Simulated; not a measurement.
# HgSe, Hartree-Fock: a self-consistent calculation at fixed positions

Program: an electronic-structure code (development build), plane waves with its own PAW datasets. The cell is a known structure type with other elements put in, at an estimated volume. It was generated, and needn't be a real material.

## Input

Lengths are in Å, energies in eV and positions fractional. Keys for the starting density, mixing and convergence are left out.

```yaml
crystal:
  lattice:
    - [0.0, 3.124624, 3.124624]
    - [3.124624, 0.0, 3.124624]
    - [3.124624, 3.124624, 0.0]
  atoms:
    - { symbol: Hg, position: [0.0, 0.0, 0.0] }
    - { symbol: Se, position: [0.25, 0.25, 0.25] }
kpoints:
  mp_grid: { grid: [3, 3, 3], shift: [0, 0, 0] }
magnetization:
  spin_polarized: false
scf:
  occupations: { method: fermi_dirac }
hamiltonian:
  pseudopotentials: { kind: paw }
  xc: hf
basis:
  ecutwfc: 420
```

## Result

The hybrid ran on the mesh above. Its free energy and density were then corrected to a 5×5×5 mesh, by adding the change that a PBE run showed between the two meshes.

- Free energy: -19112.3615 eV per cell, -9556.1808 eV per atom (its zero depends on the PAW datasets)
- Valence electrons: 36
- k-points at the start of the run: 4
- Spin: not polarised

Electrons near each atom are the smooth valence density's integral over a sphere (radii in Å: Hg 1.40, Se 1.40). The spheres may overlap, only waves up to 11 Å⁻¹ are summed, and the values aren't ionic charges.

| Atom | Electrons |
|---|---|
| Hg 1 | 18.41 |
| Se 2 | 15.07 |

Long-wave Fourier components of the smooth valence density, as its integral over the cell times exp(-iG·r), in electrons:

| h k l | d, Å | Re | Im |
|---|---|---|---|
| 0 1 0 | 3.608 | 14.2 | -12.2 |
| 1 0 0 | 3.608 | 14.2 | -12.2 |
| 0 0 1 | 3.608 | 14.2 | -12.2 |
| 1 1 1 | 3.608 | 14.2 | 12.2 |
| 0 1 1 | 3.125 | 1.75 | 0.00 |
| 1 0 1 | 3.125 | 1.75 | 0.00 |
| 1 1 0 | 3.125 | 1.75 | 0.00 |
| 0 1 -1 | 2.209 | 17.6 | 0.00 |
| 1 0 -1 | 2.209 | 17.6 | 0.00 |
| 1 1 2 | 2.209 | 17.6 | 0.00 |
| 1 2 1 | 2.209 | 17.6 | 0.00 |
| 1 -1 0 | 2.209 | 17.6 | 0.00 |
| 2 1 1 | 2.209 | 17.6 | 0.00 |
| 0 1 2 | 1.884 | 7.10 | 7.24 |

This state isn't known to be the ground state.
